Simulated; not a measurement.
# Mg4Fe2F10, r2SCAN: a self-consistent calculation at fixed positions

Program: an electronic-structure code (development build), plane waves with its own PAW datasets. The cell is a known structure type with other elements put in, at an estimated volume. It was generated, and needn't be a real material.

## Input

Lengths are in Å, energies in eV and positions fractional. Keys for the starting density, mixing and convergence are left out.

```yaml
crystal:
  lattice:
    - [0.0, 5.030037, 0.0]
    - [5.745209, -2.515018, 0.0]
    - [3.036418, 0.0, -5.653176]
  atoms:
    - { symbol: Mg, position: [0.4773, 0.9546, 0.2484] }
    - { symbol: Mg, position: [0.5227, 0.0454, 0.7516] }
    - { symbol: Mg, position: [0.1661, 0.3322, 0.2303] }
    - { symbol: Mg, position: [0.8339, 0.6678, 0.7697] }
    - { symbol: Fe, position: [0.1876, 0.3752, 0.7189] }
    - { symbol: Fe, position: [0.8124, 0.6248, 0.2811] }
    - { symbol: F, position: [0.5, 0.5, 0.5] }
    - { symbol: F, position: [0.0, 0.5, 0.5] }
    - { symbol: F, position: [0.0571, 0.1142, 0.6723] }
    - { symbol: F, position: [0.9429, 0.8858, 0.3277] }
    - { symbol: F, position: [0.3397, 0.6794, 0.6931] }
    - { symbol: F, position: [0.6603, 0.3206, 0.3069] }
    - { symbol: F, position: [0.3772, 0.2808, 0.9096] }
    - { symbol: F, position: [0.0964, 0.7192, 0.0904] }
    - { symbol: F, position: [0.6228, 0.7192, 0.0904] }
    - { symbol: F, position: [0.9036, 0.2808, 0.9096] }
kpoints:
  mp_grid: { grid: [4, 4, 3], shift: [0.0, 0.0, 0.5] }
magnetization:
  spin_polarized: false
scf:
  occupations: { method: fermi_dirac, width: 0.0495 }
  lower_state_search: "off"
hamiltonian:
  pseudopotentials: { kind: paw }
  xc: r2scan
basis:
  ecutwfc: 500
```

## Result

- Free energy: -24772.3575 eV per cell, -1548.2723 eV per atom (its zero depends on the PAW datasets)
- Energy extrapolated to zero smearing: -24772.3533 eV per cell
- Valence electrons: 142
- k-points at the start of the run: 17
- Spin: not polarised

Electrons near each atom are the smooth valence density's integral over a sphere (radii in Å: Mg 1.40, Fe 1.40, F 0.96). The spheres may overlap, only waves up to 11 Å⁻¹ are summed, and the values aren't ionic charges.

| Atom | Electrons |
|---|---|
| Mg 1 | 8.75 |
| Mg 2 | 8.75 |
| Mg 3 | 8.69 |
| Mg 4 | 8.69 |
| Fe 5 | 21.10 |
| Fe 6 | 21.10 |
| F 7 | 6.95 |
| F 8 | 6.95 |
| F 9 | 6.89 |
| F 10 | 6.89 |
| F 11 | 6.88 |
| F 12 | 6.88 |
| F 13 | 6.94 |
| F 14 | 6.94 |
| F 15 | 6.94 |
| F 16 | 6.94 |

Long-wave Fourier components of the smooth valence density, as its integral over the cell times exp(-iG·r), in electrons:

| h k l | d, Å | Re | Im |
|---|---|---|---|
| 0 0 1 | 5.653 | -5.03 | 0.00 |
| 0 1 1 | 5.181 | 28.9 | 0.00 |
| 0 1 0 | 5.061 | -25.4 | 0.00 |
| 1 0 0 | 4.505 | 8.79 | 0.00 |
| 1 -1 0 | 4.505 | 8.79 | 0.00 |
| 1 0 1 | 3.952 | 19.1 | 0.00 |
| 1 -1 -1 | 3.952 | 19.1 | 0.00 |
| 1 0 -1 | 3.209 | -23.3 | 0.00 |
| 1 -1 1 | 3.209 | -23.3 | 0.00 |
| 0 1 2 | 3.194 | 5.67 | 0.00 |
| 0 1 -1 | 3.110 | -8.93 | 0.00 |
| 1 1 1 | 3.028 | -9.74 | 0.00 |
| 1 -2 -1 | 3.028 | -9.74 | 0.00 |
| 0 2 1 | 2.871 | -16.6 | 0.00 |

This state isn't known to be the ground state.
